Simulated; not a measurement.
# H6Cs2Be2, PBE: a self-consistent calculation at fixed positions

Program: an electronic-structure code (development build), plane waves with its own PAW datasets. The cell is strained, with displaced atoms. It was generated, and needn't be a real material.

## Input

Lengths are in Å, energies in eV and positions fractional. Keys for the starting density, mixing and convergence are left out.

```yaml
crystal:
  lattice:
    - [4.932526, -0.086003, 0.04662]
    - [-0.10016, 5.66694, 0.115959]
    - [-2.274048, 0.18662, 7.228639]
  atoms:
    - { symbol: H, position: [0.89476, 0.260819, 0.637227] }
    - { symbol: H, position: [0.077394, 0.752296, 0.360566] }
    - { symbol: Cs, position: [0.17045, 0.74987, 0.762114] }
    - { symbol: Cs, position: [0.82891, 0.246501, 0.236036] }
    - { symbol: H, position: [0.698804, 0.443624, 0.837422] }
    - { symbol: H, position: [0.292026, 0.960437, 0.159736] }
    - { symbol: H, position: [0.315745, 0.542125, 0.168153] }
    - { symbol: H, position: [0.692018, 0.061401, 0.82787] }
    - { symbol: Be, position: [0.756828, 0.24653, 0.768852] }
    - { symbol: Be, position: [0.227493, 0.753713, 0.235384] }
kpoints:
  mp_grid: { grid: [4, 3, 3], shift: [0.0, 0.5, 0.5] }
magnetization:
  spin_polarized: false
scf:
  occupations: { method: fermi_dirac }
  lower_state_search: "off"
hamiltonian:
  pseudopotentials: { kind: paw }
  xc: pbe
basis:
  ecutwfc: 420
```

## Result

- Free energy: -11622.9465 eV per cell, -1162.2946 eV per atom (its zero depends on the PAW datasets)
- Energy extrapolated to zero smearing: -11622.9465 eV per cell
- Valence electrons: 28
- k-points at the start of the run: 19
- Spin: not polarised

Electrons near each atom are the smooth valence density's integral over a sphere (radii in Å: H 0.66, Cs 1.40, Be 1.31). The spheres may overlap, only waves up to 11 Å⁻¹ are summed, and the values aren't ionic charges.

| Atom | Electrons |
|---|---|
| H 1 | 0.72 |
| H 2 | 0.72 |
| Cs 3 | 6.69 |
| Cs 4 | 6.70 |
| H 5 | 0.73 |
| H 6 | 0.72 |
| H 7 | 0.69 |
| H 8 | 0.79 |
| Be 9 | 2.66 |
| Be 10 | 2.33 |

Long-wave Fourier components of the smooth valence density, as its integral over the cell times exp(-iG·r), in electrons:

| h k l | d, Å | Re | Im |
|---|---|---|---|
| 0 0 1 | 7.245 | 2.31 | 0.03 |
| 0 1 0 | 5.661 | 0.13 | -0.25 |
| 1 0 0 | 4.718 | 5.88 | 0.21 |
| 1 0 -1 | 4.613 | -4.57 | 0.14 |
| 0 1 1 | 4.552 | -5.90 | -0.31 |
| 0 1 -1 | 4.374 | 5.76 | -0.03 |
| 1 -1 0 | 3.663 | -11.1 | -0.28 |
| 1 -1 -1 | 3.662 | -3.65 | 0.50 |
| 0 0 2 | 3.623 | -12.0 | -0.07 |
| 1 1 0 | 3.587 | 11.0 | 0.22 |
| 1 0 1 | 3.515 | 0.22 | -0.21 |
| 1 1 -1 | 3.496 | 3.45 | -0.15 |
| 1 0 -2 | 3.387 | -2.17 | -0.10 |
| 0 1 2 | 3.110 | -1.61 | 0.02 |

This state isn't known to be the ground state.
